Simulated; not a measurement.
# PClZn2, r2SCAN: a self-consistent calculation at fixed positions

Program: an electronic-structure code (development build), plane waves with its own PAW datasets. The cell is a known structure type with other elements put in, at an estimated volume. It was generated, and needn't be a real material.

## Input

Lengths are in Å, energies in eV and positions fractional. Keys for the starting density, mixing and convergence are left out.

```yaml
crystal:
  lattice:
    - [1.943458, 3.366165, 0.0]
    - [-1.943458, 3.366165, 0.0]
    - [-1.943458, 1.122052, 6.353693]
  atoms:
    - { symbol: P, position: [0.5, 0.0, 0.5] }
    - { symbol: Cl, position: [0.0, 0.0, 0.0] }
    - { symbol: Zn, position: [0.245, 0.51, 0.735] }
    - { symbol: Zn, position: [0.755, 0.49, 0.265] }
kpoints:
  mp_grid: { grid: [5, 6, 3], shift: [0.0, 0.5, 0.0] }
magnetization:
  spin_polarized: false
scf:
  occupations: { method: fermi_dirac }
  lower_state_search: "off"
hamiltonian:
  pseudopotentials: { kind: paw }
  xc: r2scan
basis:
  ecutwfc: 500
```

## Result

- Free energy: -8494.9455 eV per cell, -2123.7364 eV per atom (its zero depends on the PAW datasets)
- Energy extrapolated to zero smearing: -8494.9259 eV per cell
- Valence electrons: 36
- k-points at the start of the run: 45
- Spin: not polarised

Electrons near each atom are the smooth valence density's integral over a sphere (radii in Å: P 1.39, Cl 1.28, Zn 1.40). The spheres may overlap, only waves up to 11 Å⁻¹ are summed, and the values aren't ionic charges.

| Atom | Electrons |
|---|---|
| P 1 | 4.28 |
| Cl 2 | 6.17 |
| Zn 3 | 10.87 |
| Zn 4 | 10.87 |

Long-wave Fourier components of the smooth valence density, as its integral over the cell times exp(-iG·r), in electrons:

| h k l | d, Å | Re | Im |
|---|---|---|---|
| 0 0 1 | 6.354 | -0.20 | 0.00 |
| 0 1 1 | 3.315 | 2.40 | 0.00 |
| 1 0 0 | 3.315 | 2.39 | 0.00 |
| 1 1 0 | 3.315 | 2.39 | 0.00 |
| 0 0 2 | 3.177 | -11.2 | 0.00 |
| 0 1 0 | 3.174 | -11.5 | 0.00 |
| 1 0 -1 | 3.174 | -11.4 | 0.00 |
| 1 1 1 | 3.174 | -11.4 | 0.00 |
| 0 1 2 | 2.749 | 20.3 | 0.00 |
| 1 0 1 | 2.749 | 20.3 | 0.00 |
| 1 1 -1 | 2.749 | 20.3 | 0.00 |
| 0 1 -1 | 2.523 | 4.05 | 0.00 |
| 1 0 -2 | 2.523 | 4.04 | 0.00 |
| 1 1 2 | 2.523 | 4.04 | 0.00 |

This state isn't known to be the ground state.
